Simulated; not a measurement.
# Au4Ce2, PBE: a self-consistent calculation at fixed positions

Program: an electronic-structure code (development build), plane waves with its own PAW datasets. The cell is a known structure type with other elements put in, at an estimated volume. It was generated, and needn't be a real material.

## Input

Lengths are in Å, energies in eV and positions fractional. Keys for the starting density, mixing and convergence are left out.

```yaml
crystal:
  lattice:
    - [0.0, 4.007356, 4.007356]
    - [4.007356, 0.0, 4.007356]
    - [4.007356, 4.007356, 0.0]
  atoms:
    - { symbol: Au, position: [0.625, 0.625, 0.625] }
    - { symbol: Au, position: [0.125, 0.625, 0.625] }
    - { symbol: Au, position: [0.625, 0.625, 0.125] }
    - { symbol: Au, position: [0.625, 0.125, 0.625] }
    - { symbol: Ce, position: [0.0, 0.0, 0.0] }
    - { symbol: Ce, position: [0.25, 0.25, 0.25] }
kpoints:
  mp_grid: { grid: [4, 4, 4], shift: [0.0, 0.0, 0.0] }
magnetization:
  spin_polarized: false
scf:
  occupations: { method: fermi_dirac, width: 0.0452 }
  lower_state_search: "off"
hamiltonian:
  pseudopotentials: { kind: paw }
  xc: pbe
basis:
  ecutwfc: 420
```

## Result

- Free energy: -65751.1186 eV per cell, -10958.5198 eV per atom (its zero depends on the PAW datasets)
- Energy extrapolated to zero smearing: -65751.0574 eV per cell
- Valence electrons: 100
- k-points at the start of the run: 8
- Spin: not polarised

Electrons near each atom are the smooth valence density's integral over a sphere (radii in Å: Au 1.40, Ce 1.40). The spheres may overlap, only waves up to 11 Å⁻¹ are summed, and the values aren't ionic charges.

| Atom | Electrons |
|---|---|
| Au 1 | 17.92 |
| Au 2 | 17.92 |
| Au 3 | 17.92 |
| Au 4 | 17.92 |
| Ce 5 | 9.33 |
| Ce 6 | 9.33 |

Long-wave Fourier components of the smooth valence density, as its integral over the cell times exp(-iG·r), in electrons:

| h k l | d, Å | Re | Im |
|---|---|---|---|
| 0 0 1 | 4.627 | -14.0 | 14.0 |
| 0 1 0 | 4.627 | -14.0 | 14.0 |
| 1 0 0 | 4.627 | -14.0 | 14.0 |
| 1 1 1 | 4.627 | -14.0 | -14.0 |
| 0 1 -1 | 2.834 | 8.12 | 0.00 |
| 1 0 -1 | 2.834 | 8.12 | 0.00 |
| 1 1 2 | 2.834 | 8.12 | 0.00 |
| 1 2 1 | 2.834 | 8.12 | 0.00 |
| 1 -1 0 | 2.834 | 8.12 | 0.00 |
| 2 1 1 | 2.834 | 8.12 | 0.00 |
| 0 1 2 | 2.417 | 16.0 | 16.0 |
| 0 2 1 | 2.417 | 16.0 | 16.0 |
| 1 0 2 | 2.417 | 16.0 | 16.0 |
| 1 1 -1 | 2.417 | 16.0 | -16.0 |

This state isn't known to be the ground state.
